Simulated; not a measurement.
# Se2H3Hg, PBEsol with spin-orbit coupling: a self-consistent calculation at fixed positions

Program: an electronic-structure code (development build), plane waves with its own PAW datasets. The cell is a crystal's, with a point defect. It was generated, and needn't be a real material.

## Input

Lengths are in Å, energies in eV and positions fractional. Keys for the starting density, mixing and convergence are left out.

```yaml
crystal:
  lattice:
    - [-3.252289, 6.480468, 3.25786]
    - [3.230183, 0.007505, 3.220745]
    - [3.237441, 3.232687, 0.000247]
  atoms:
    - { symbol: Se, position: [0.993616, 0.9855, 0.014408] }
    - { symbol: Se, position: [0.507371, 0.503177, 0.995711] }
    - { symbol: H, position: [0.119338, 0.363245, 0.247619] }
    - { symbol: H, position: [0.615694, 0.874772, 0.256765] }
    - { symbol: H, position: [0.373184, 0.140855, 0.725774] }
    - { symbol: Hg, position: [0.874768, 0.621459, 0.76271] }
kpoints:
  mp_grid: { grid: [3, 5, 5], shift: [0.5, 0.5, 0.0] }
magnetization:
  noncollinear: true
  spin_orbit: true
scf:
  occupations: { method: fermi_dirac }
hamiltonian:
  pseudopotentials: { kind: paw_fr }
  xc: pbesol
basis:
  ecutwfc: 420
```

## Result

- Free energy: -24596.6946 eV per cell, -4099.4491 eV per atom (its zero depends on the PAW datasets)
- Energy extrapolated to zero smearing: -24596.6377 eV per cell
- Valence electrons: 55
- k-points at the start of the run: 38
- Spin: spinor wavefunctions, with every site's spin moment under 0.01 μB

Electrons near each atom are the smooth valence density's integral over a sphere (radii in Å: Se 1.40, H 0.66, Hg 1.40). The spheres may overlap, only waves up to 11 Å⁻¹ are summed, and the values aren't ionic charges.

| Atom | Electrons |
|---|---|
| Se 1 | 14.67 |
| Se 2 | 14.50 |
| H 3 | 0.41 |
| H 4 | 0.38 |
| H 5 | 0.38 |
| Hg 6 | 18.48 |

Long-wave Fourier components of the smooth valence density, as its integral over the cell times exp(-iG·r), in electrons:

| h k l | d, Å | Re | Im |
|---|---|---|---|
| 1 0 0 | 7.502 | 12.3 | 13.6 |
| 0 1 1 | 3.900 | -10.6 | -9.51 |
| 1 0 1 | 3.896 | -9.04 | 10.5 |
| 0 1 0 | 3.885 | -10.2 | 11.1 |
| 2 0 0 | 3.751 | 24.4 | 13.7 |
| 1 1 1 | 3.734 | 23.5 | -13.8 |
| 0 0 1 | 3.733 | 25.3 | 13.0 |
| 1 -1 0 | 3.722 | 24.1 | -14.7 |
| 1 -1 -1 | 3.239 | 7.60 | -0.95 |
| 2 0 1 | 3.235 | 7.63 | -0.06 |
| 1 1 0 | 3.230 | 7.49 | 0.36 |
| 1 0 -1 | 2.973 | 9.14 | -5.36 |
| 2 1 1 | 2.971 | 7.89 | -6.99 |
| 2 -1 0 | 2.966 | 8.28 | -7.88 |

A later search on this cell and these settings reached a state 8.5 meV per atom lower, so the state above isn't the ground state.
